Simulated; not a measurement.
# N3Tb3B, RPBE: a self-consistent calculation at fixed positions

Program: an electronic-structure code (development build), plane waves with its own PAW datasets. The cell is a known structure type with other elements put in, then strained and with its atoms displaced. It was generated, and needn't be a real material.

## Input

Lengths are in Å, energies in eV and positions fractional. Keys for the starting density, mixing and convergence are left out.

```yaml
crystal:
  lattice:
    - [3.681866, -0.018574, -0.000565]
    - [-0.018574, 3.667013, 0.015594]
    - [-0.001307, 0.036087, 8.503174]
  atoms:
    - { symbol: "N", position: [0.003125, 0.988351, 0.338529] }
    - { symbol: "N", position: [0.005504, 0.988247, 0.662689] }
    - { symbol: Tb, position: [0.477097, 0.525853, 0.281106] }
    - { symbol: Tb, position: [0.508226, 0.497044, 0.732185] }
    - { symbol: "N", position: [0.48155, 0.491987, 0.990292] }
    - { symbol: Tb, position: [0.00124, 0.006315, 0.003289] }
    - { symbol: B, position: [0.997098, 0.006403, 0.495056] }
kpoints:
  mp_grid: { grid: [5, 5, 2], shift: [0.5, 0.5, 0.0] }
magnetization:
  spin_polarized: false
scf:
  occupations: { method: fermi_dirac }
  lower_state_search: "off"
hamiltonian:
  pseudopotentials: { kind: paw }
  xc: rpbe
basis:
  ecutwfc: 420
```

## Result

- Free energy: -31170.5410 eV per cell, -4452.9344 eV per atom (its zero depends on the PAW datasets)
- Energy extrapolated to zero smearing: -31169.3933 eV per cell
- Valence electrons: 75
- k-points at the start of the run: 26
- Spin: not polarised

Electrons near each atom are the smooth valence density's integral over a sphere (radii in Å: N 1.02, Tb 1.40, B 1.15). The spheres may overlap, only waves up to 11 Å⁻¹ are summed, and the values aren't ionic charges.

| Atom | Electrons |
|---|---|
| N 1 | 5.09 |
| N 2 | 4.96 |
| Tb 3 | 16.92 |
| Tb 4 | 16.99 |
| N 5 | 4.77 |
| Tb 6 | 16.89 |
| B 7 | 4.14 |

Long-wave Fourier components of the smooth valence density, as its integral over the cell times exp(-iG·r), in electrons:

| h k l | d, Å | Re | Im |
|---|---|---|---|
| 0 0 1 | 8.503 | 9.36 | 0.11 |
| 0 0 2 | 4.252 | -10.6 | 2.34 |
| 1 0 0 | 3.682 | -7.63 | -2.00 |
| 0 1 0 | 3.667 | -7.65 | 1.70 |
| 1 0 -1 | 3.379 | 9.59 | 0.63 |
| 1 0 1 | 3.378 | 4.84 | -0.99 |
| 0 1 1 | 3.377 | 9.44 | -2.17 |
| 0 1 -1 | 3.357 | 4.92 | -0.45 |
| 0 0 3 | 2.834 | 30.0 | -1.48 |
| 0 1 2 | 2.788 | 26.1 | -4.76 |
| 1 0 -2 | 2.784 | 26.1 | 3.01 |
| 1 0 2 | 2.783 | 27.6 | -1.91 |
| 0 1 -2 | 2.765 | 27.4 | 0.15 |
| 1 -1 0 | 2.611 | 40.9 | 2.37 |

This state isn't known to be the ground state.
